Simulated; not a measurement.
# Co2ClBr3, r2SCAN: a self-consistent calculation at fixed positions

Program: an electronic-structure code (development build), plane waves with its own PAW datasets. The cell is a crystal's, with a point defect. It was generated, and needn't be a real material.

## Input

Lengths are in Å, energies in eV and positions fractional. Keys for the starting density, mixing and convergence are left out.

```yaml
crystal:
  lattice:
    - [5.629919, 3.278864, 0.109307]
    - [-1.840121, 3.215611, -0.027743]
    - [2.008293, 3.259695, 6.216212]
  atoms:
    - { symbol: Co, position: [0.989458, 0.987836, 0.99945] }
    - { symbol: Co, position: [0.502913, 0.457791, 0.005762] }
    - { symbol: Cl, position: [0.01674, 0.348182, 0.271299] }
    - { symbol: Br, position: [0.555847, 0.844443, 0.234746] }
    - { symbol: Br, position: [0.479772, 0.145918, 0.732222] }
    - { symbol: Br, position: [0.961649, 0.635923, 0.753148] }
kpoints:
  mp_grid: { grid: [3, 5, 3], shift: [0.5, 0.0, 0.5] }
magnetization:
  spin_polarized: false
scf:
  occupations: { method: fermi_dirac }
  lower_state_search: "off"
hamiltonian:
  pseudopotentials: { kind: paw }
  xc: r2scan
basis:
  ecutwfc: 500
```

## Result

- Free energy: -19725.6536 eV per cell, -3287.6089 eV per atom (its zero depends on the PAW datasets)
- Energy extrapolated to zero smearing: -19725.4748 eV per cell
- Valence electrons: 62
- k-points at the start of the run: 23
- Spin: not polarised

Electrons near each atom are the smooth valence density's integral over a sphere (radii in Å: Co 1.39, Cl 1.28, Br 1.40). The spheres may overlap, only waves up to 11 Å⁻¹ are summed, and the values aren't ionic charges.

| Atom | Electrons |
|---|---|
| Co 1 | 16.02 |
| Co 2 | 16.02 |
| Cl 3 | 6.10 |
| Br 4 | 6.08 |
| Br 5 | 5.99 |
| Br 6 | 6.05 |

Long-wave Fourier components of the smooth valence density, as its integral over the cell times exp(-iG·r), in electrons:

| h k l | d, Å | Re | Im |
|---|---|---|---|
| 0 0 1 | 6.172 | 30.3 | -0.75 |
| 1 0 1 | 5.842 | 0.07 | 1.53 |
| 1 0 0 | 5.681 | 0.52 | 3.18 |
| 0 1 0 | 3.563 | -0.16 | -3.10 |
| 0 1 1 | 3.534 | 0.24 | -0.63 |
| 1 0 2 | 3.533 | -0.48 | 3.80 |
| 1 0 -1 | 3.427 | -0.84 | 1.77 |
| 2 0 1 | 3.256 | 20.0 | 0.45 |
| 1 1 1 | 3.231 | 16.9 | 4.83 |
| 1 -1 0 | 3.209 | 19.6 | -2.92 |
| 0 0 2 | 3.086 | 13.0 | -0.93 |
| 2 0 2 | 2.921 | 14.3 | 0.88 |
| 1 -1 1 | 2.882 | 34.0 | -4.15 |
| 1 1 2 | 2.867 | 32.8 | 4.68 |

This state isn't known to be the ground state.
